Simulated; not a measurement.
# I2Zn2O8H2, r2SCAN: a self-consistent calculation at fixed positions

Program: an electronic-structure code (development build), plane waves with its own PAW datasets. The cell is a crystal's, with a point defect. It was generated, and needn't be a real material.

## Input

Lengths are in Å, energies in eV and positions fractional. Keys for the starting density, mixing and convergence are left out.

```yaml
crystal:
  lattice:
    - [4.667151, -0.001831, 0.003852]
    - [2.335775, -5.604743, 0.008517]
    - [-0.003118, 0.007424, -6.31514]
  atoms:
    - { symbol: I, position: [0.765597, 0.388015, 0.646182] }
    - { symbol: I, position: [0.15951, 0.609199, 0.143039] }
    - { symbol: Zn, position: [0.462774, 0.002252, 0.90064] }
    - { symbol: O, position: [0.452165, 0.011677, 0.40203] }
    - { symbol: O, position: [0.69524, 0.111579, 0.641956] }
    - { symbol: O, position: [0.822265, 0.880018, 0.145509] }
    - { symbol: O, position: [0.039596, 0.312613, 0.438748] }
    - { symbol: O, position: [0.348032, 0.694666, 0.923299] }
    - { symbol: O, position: [0.573769, 0.31547, 0.428601] }
    - { symbol: Zn, position: [0.889737, 0.677219, 0.919716] }
    - { symbol: O, position: [0.212473, 0.174409, 0.154244] }
    - { symbol: O, position: [0.382658, 0.828053, 0.643818] }
    - { symbol: H, position: [0.021732, 0.338401, 0.137685] }
    - { symbol: H, position: [0.347993, 0.674716, 0.641296] }
kpoints:
  mp_grid: { grid: [4, 3, 3], shift: [0.0, 0.5, 0.5] }
magnetization:
  spin_polarized: false
scf:
  occupations: { method: fermi_dirac }
  lower_state_search: "off"
hamiltonian:
  pseudopotentials: { kind: paw }
  xc: r2scan
basis:
  ecutwfc: 500
```

## Result

- Free energy: -26250.0438 eV per cell, -1875.0031 eV per atom (its zero depends on the PAW datasets)
- Energy extrapolated to zero smearing: -26249.9484 eV per cell
- Valence electrons: 108
- k-points at the start of the run: 19
- Spin: not polarised

Electrons near each atom are the smooth valence density's integral over a sphere (radii in Å: I 1.40, Zn 1.40, O 0.95, H 0.66). The spheres may overlap, only waves up to 11 Å⁻¹ are summed, and the values aren't ionic charges.

| Atom | Electrons |
|---|---|
| I 1 | 16.44 |
| I 2 | 16.58 |
| Zn 3 | 11.54 |
| O 4 | 5.22 |
| O 5 | 5.68 |
| O 6 | 5.85 |
| O 7 | 5.75 |
| O 8 | 5.83 |
| O 9 | 5.74 |
| Zn 10 | 13.26 |
| O 11 | 5.70 |
| O 12 | 5.73 |
| H 13 | 0.92 |
| H 14 | 1.00 |

Long-wave Fourier components of the smooth valence density, as its integral over the cell times exp(-iG·r), in electrons:

| h k l | d, Å | Re | Im |
|---|---|---|---|
| 0 0 1 | 6.315 | 8.10 | 6.10 |
| 0 1 0 | 5.604 | -3.74 | 3.97 |
| 1 1 0 | 4.310 | -11.1 | 1.44 |
| 1 0 0 | 4.307 | -3.13 | 1.46 |
| 0 1 -1 | 4.196 | 2.31 | 27.1 |
| 0 1 1 | 4.187 | 0.54 | 30.1 |
| 1 1 -1 | 3.563 | -32.1 | 9.35 |
| 1 0 -1 | 3.559 | 26.3 | -1.37 |
| 1 0 1 | 3.558 | -8.77 | -24.8 |
| 1 1 1 | 3.556 | 0.55 | 21.9 |
| 0 0 2 | 3.158 | 7.52 | -8.48 |
| 1 2 0 | 2.918 | -29.5 | -5.14 |
| 1 -1 0 | 2.916 | -29.4 | -6.45 |
| 0 2 0 | 2.802 | -2.61 | -3.48 |

This state isn't known to be the ground state.
